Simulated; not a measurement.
# Ni4Ge4Tm2, PBE: a self-consistent calculation at fixed positions

Program: an electronic-structure code (development build), plane waves with its own PAW datasets. The cell is a known structure type with other elements put in, at an estimated volume. It was generated, and needn't be a real material.

## Input

Lengths are in Å, energies in eV and positions fractional. Keys for the starting density, mixing and convergence are left out.

```yaml
crystal:
  lattice:
    - [3.983771, 0.0, 0.0]
    - [0.0, 3.983771, 0.0]
    - [0.0, 0.0, 9.480248]
  atoms:
    - { symbol: Ni, position: [0.0, 0.0, 0.0] }
    - { symbol: Ni, position: [0.5, 0.5, 0.0] }
    - { symbol: Ge, position: [0.0, 0.5, 0.86] }
    - { symbol: Ge, position: [0.5, 0.0, 0.14] }
    - { symbol: Tm, position: [0.0, 0.5, 0.26] }
    - { symbol: Tm, position: [0.5, 0.0, 0.74] }
    - { symbol: Ge, position: [0.0, 0.0, 0.5] }
    - { symbol: Ge, position: [0.5, 0.5, 0.5] }
    - { symbol: Ni, position: [0.0, 0.5, 0.63] }
    - { symbol: Ni, position: [0.5, 0.0, 0.37] }
kpoints:
  mp_grid: { grid: [5, 5, 2], shift: [0.0, 0.0, 0.5] }
magnetization:
  spin_polarized: false
scf:
  occupations: { method: gaussian, width: 0.0174 }
  lower_state_search: "off"
hamiltonian:
  pseudopotentials: { kind: paw }
  xc: pbe
basis:
  ecutwfc: 420
```

## Result

- Free energy: -66366.7690 eV per cell, -6636.6769 eV per atom (its zero depends on the PAW datasets)
- Energy extrapolated to zero smearing: -66366.7666 eV per cell
- Valence electrons: 174
- k-points at the start of the run: 6
- Spin: not polarised

Electrons near each atom are the smooth valence density's integral over a sphere (radii in Å: Ni 1.38, Ge 1.40, Tm 1.40). The spheres may overlap, only waves up to 11 Å⁻¹ are summed, and the values aren't ionic charges.

| Atom | Electrons |
|---|---|
| Ni 1 | 17.75 |
| Ni 2 | 17.75 |
| Ge 3 | 13.36 |
| Ge 4 | 13.36 |
| Tm 5 | 20.93 |
| Tm 6 | 20.93 |
| Ge 7 | 13.31 |
| Ge 8 | 13.31 |
| Ni 9 | 18.24 |
| Ni 10 | 18.24 |

Long-wave Fourier components of the smooth valence density, as the integral over the cell of the density times exp(-iG·r), in electrons:

| h k l | d, Å | Re | Im |
|---|---|---|---|
| 0 0 1 | 9.480 | -1.42 | 0.00 |
| 0 0 2 | 4.740 | 10.7 | 0.00 |
| 0 1 1 | 3.673 | 0.00 | -3.31 |
| 0 1 -1 | 3.673 | 0.00 | 3.31 |
| 1 0 1 | 3.673 | 0.00 | 3.31 |
| 1 0 -1 | 3.673 | 0.00 | -3.31 |
| 0 0 3 | 3.160 | 18.3 | 0.00 |
| 0 1 2 | 3.050 | 0.00 | 4.26 |
| 0 1 -2 | 3.050 | 0.00 | -4.26 |
| 1 0 2 | 3.050 | 0.00 | -4.26 |
| 1 0 -2 | 3.050 | 0.00 | 4.26 |
| 1 1 0 | 2.817 | -30.3 | 0.00 |
| 1 -1 0 | 2.817 | -30.3 | 0.00 |
| 1 1 1 | 2.700 | 15.5 | 0.00 |

This state isn't known to be the ground state. Spin polarisation was switched off, and a magnetic state may lie much lower.
